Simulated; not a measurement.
# B6Th, a composed functional: a self-consistent calculation at fixed positions

Program: an electronic-structure code (development build), plane waves with its own PAW datasets. The cell is strained, with displaced atoms. It was generated, and needn't be a real material.

## Input

Lengths are in Å, energies in eV and positions fractional. Keys for the starting density, mixing and convergence are left out.

```yaml
crystal:
  lattice:
    - [4.034106, -0.019109, 0.001523]
    - [-0.019109, 4.034504, 0.014612]
    - [0.001523, 0.014612, 4.022977]
  atoms:
    - { symbol: B, position: [0.220106, 0.498824, 0.473452] }
    - { symbol: B, position: [0.48756, 0.218728, 0.46168] }
    - { symbol: B, position: [0.804917, 0.48966, 0.467799] }
    - { symbol: B, position: [0.488579, 0.849988, 0.524703] }
    - { symbol: B, position: [0.503349, 0.520722, 0.200511] }
    - { symbol: B, position: [0.519481, 0.516593, 0.829472] }
    - { symbol: Th, position: [0.020133, 0.002514, 0.002062] }
kpoints:
  mp_grid: { grid: [5, 5, 5], shift: [0.5, 0.0, 0.5] }
magnetization:
  spin_polarized: false
scf:
  occupations: { method: fermi_dirac }
  lower_state_search: "off"
hamiltonian:
  pseudopotentials: { kind: paw }
  xc: { exchange: { rpbe: 0.88, b88: 0.12 }, correlation: vwn5 }
basis:
  ecutwfc: 420
```

## Result

- Free energy: -14329.2936 eV per cell, -2047.0419 eV per atom (its zero depends on the PAW datasets)
- Energy extrapolated to zero smearing: -14329.2584 eV per cell
- Valence electrons: 30
- k-points at the start of the run: 63
- Spin: not polarised

Electrons near each atom are the smooth valence density's integral over a sphere (radii in Å: B 1.15, Th 1.40). The spheres may overlap, only waves up to 11 Å⁻¹ are summed, and the values aren't ionic charges.

| Atom | Electrons |
|---|---|
| B 1 | 3.92 |
| B 2 | 4.15 |
| B 3 | 3.66 |
| B 4 | 3.61 |
| B 5 | 4.23 |
| B 6 | 3.59 |
| Th 7 | 8.66 |

Long-wave Fourier components of the smooth valence density, as its integral over the cell times exp(-iG·r), in electrons:

| h k l | d, Å | Re | Im |
|---|---|---|---|
| 0 1 0 | 4.034 | -0.27 | -0.13 |
| 1 0 0 | 4.034 | -0.86 | -0.91 |
| 0 0 1 | 4.023 | -0.15 | -1.19 |
| 1 -1 0 | 2.866 | 4.35 | -0.54 |
| 0 1 1 | 2.859 | 3.50 | 1.15 |
| 1 0 1 | 2.850 | 4.16 | 0.03 |
| 1 0 -1 | 2.847 | 4.37 | -0.14 |
| 1 1 0 | 2.839 | 4.28 | -0.78 |
| 0 1 -1 | 2.838 | 4.40 | -0.22 |
| 1 -1 -1 | 2.339 | 4.41 | 0.09 |
| 1 -1 1 | 2.329 | 3.82 | -0.14 |
| 1 1 1 | 2.326 | 4.37 | -0.73 |
| 1 1 -1 | 2.313 | 3.53 | -0.52 |
| 0 2 0 | 2.017 | 2.84 | 0.12 |

This state isn't known to be the ground state.
